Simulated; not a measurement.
# C6Ir2, PBE: a self-consistent calculation at fixed positions

Program: an electronic-structure code (development build), plane waves with its own PAW datasets. The cell is a known structure type with other elements put in, at an estimated volume. It was generated, and needn't be a real material.

## Input

Lengths are in Å, energies in eV and positions fractional. Keys for the starting density, mixing and convergence are left out.

```yaml
crystal:
  lattice:
    - [3.814137, 0.0, 0.0]
    - [-1.907069, 3.30314, 0.0]
    - [0.0, 0.0, 6.899656]
  atoms:
    - { symbol: C, position: [0.3333, 0.6667, 0.583] }
    - { symbol: C, position: [0.6666, 0.3333, 0.083] }
    - { symbol: C, position: [0.3333, 0.6667, 0.917] }
    - { symbol: C, position: [0.6667, 0.3334, 0.417] }
    - { symbol: C, position: [0.0, 0.0, 0.25] }
    - { symbol: C, position: [0.0, 0.0, 0.75] }
    - { symbol: Ir, position: [0.3333, 0.6667, 0.25] }
    - { symbol: Ir, position: [0.6666, 0.3333, 0.75] }
kpoints:
  mp_grid: { grid: [5, 5, 3], shift: [0.0, 0.0, 0.5] }
magnetization:
  spin_polarized: false
scf:
  occupations: { method: cold, width: 0.1311 }
  lower_state_search: "off"
hamiltonian:
  pseudopotentials: { kind: paw }
  xc: pbe
basis:
  ecutwfc: 420
```

## Result

- Free energy: -25354.2358 eV per cell, -3169.2795 eV per atom (its zero depends on the PAW datasets)
- Energy extrapolated to zero smearing: -25354.2270 eV per cell
- Valence electrons: 58
- k-points at the start of the run: 38
- Spin: not polarised

Electrons near each atom are the smooth valence density's integral over a sphere (radii in Å: C 1.06, Ir 1.40). The spheres may overlap, only waves up to 11 Å⁻¹ are summed, and the values aren't ionic charges.

| Atom | Electrons |
|---|---|
| C 1 | 3.26 |
| C 2 | 3.26 |
| C 3 | 3.26 |
| C 4 | 3.26 |
| C 5 | 3.43 |
| C 6 | 3.43 |
| Ir 7 | 15.99 |
| Ir 8 | 15.99 |

Long-wave Fourier components of the smooth valence density, as its integral over the cell times exp(-iG·r), in electrons:

| h k l | d, Å | Re | Im |
|---|---|---|---|
| 0 0 2 | 3.450 | -22.2 | 0.00 |
| 0 1 0 | 3.303 | -10.6 | 0.00 |
| 1 -1 0 | 3.303 | -10.7 | 0.00 |
| 1 0 0 | 3.303 | -10.7 | 0.00 |
| 0 1 1 | 2.979 | 13.1 | 0.00 |
| 0 1 -1 | 2.979 | -13.1 | 0.00 |
| 1 -1 1 | 2.979 | 13.1 | 0.00 |
| 1 -1 -1 | 2.979 | -13.1 | 0.00 |
| 1 0 1 | 2.979 | -13.1 | -0.01 |
| 1 0 -1 | 2.979 | 13.1 | 0.00 |
| 0 1 2 | 2.386 | 2.72 | 0.00 |
| 0 1 -2 | 2.386 | 2.72 | 0.00 |
| 1 -1 2 | 2.386 | 2.72 | 0.00 |
| 1 -1 -2 | 2.386 | 2.72 | 0.00 |

This state isn't known to be the ground state.
